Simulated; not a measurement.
# Bi2Cs2, PBE: a self-consistent calculation at fixed positions

Program: an electronic-structure code (development build), plane waves with its own PAW datasets. The cell is a slab in vacuum. It was generated, and needn't be a real material.

## Input

Lengths are in Å, energies in eV and positions fractional. Keys for the starting density, mixing and convergence are left out.

```yaml
crystal:
  lattice:
    - [5.04108, 0.0, 0.0]
    - [2.507102, 4.391561, 0.0]
    - [0.0, 0.0, 15.929517]
  atoms:
    - { symbol: Bi, position: [0.120649, 0.051617, 0.076012] }
    - { symbol: Bi, position: [0.367483, 0.469108, 0.310761] }
    - { symbol: Cs, position: [0.756232, 0.751083, 0.2114] }
    - { symbol: Cs, position: [0.10792, 0.047809, 0.455582] }
kpoints:
  mp_grid: { grid: [4, 4, 1], shift: [0.0, 0.0, 0.0] }
magnetization:
  spin_polarized: false
scf:
  occupations: { method: fermi_dirac }
  lower_state_search: "off"
hamiltonian:
  pseudopotentials: { kind: paw }
  xc: pbe
basis:
  ecutwfc: 420
```

## Result

- Free energy: -36131.9320 eV per cell, -9032.9830 eV per atom (its zero depends on the PAW datasets)
- Energy extrapolated to zero smearing: -36131.8053 eV per cell
- Valence electrons: 48
- k-points at the start of the run: 10
- Spin: not polarised

Electrons near each atom are the smooth valence density's integral over a sphere (radii in Å: Bi 1.40, Cs 1.40). The spheres may overlap, only waves up to 11 Å⁻¹ are summed, and the values aren't ionic charges.

| Atom | Electrons |
|---|---|
| Bi 1 | 12.68 |
| Bi 2 | 12.90 |
| Cs 3 | 6.75 |
| Cs 4 | 6.69 |

Long-wave Fourier components of the smooth valence density, as its integral over the cell times exp(-iG·r), in electrons:

| h k l | d, Å | Re | Im |
|---|---|---|---|
| 0 0 1 | 15.930 | 1.47 | -31.1 |
| 0 0 2 | 7.965 | -2.37 | -0.97 |
| 0 0 3 | 5.310 | 4.52 | -6.88 |
| 0 1 0 | 4.392 | 4.40 | -1.90 |
| 1 0 0 | 4.378 | 4.64 | -13.6 |
| 1 1 0 | 4.366 | 8.40 | -4.14 |
| 0 1 1 | 4.234 | 9.17 | 4.20 |
| 0 1 -1 | 4.234 | 7.21 | -3.33 |
| 1 0 1 | 4.221 | -0.99 | 2.65 |
| 1 0 -1 | 4.221 | 12.4 | -1.14 |
| 1 1 1 | 4.211 | 1.72 | -10.9 |
| 1 1 -1 | 4.211 | -4.81 | -4.25 |
| 0 0 4 | 3.982 | 1.71 | -11.6 |
| 0 1 2 | 3.846 | 17.4 | -17.7 |

This state isn't known to be the ground state.
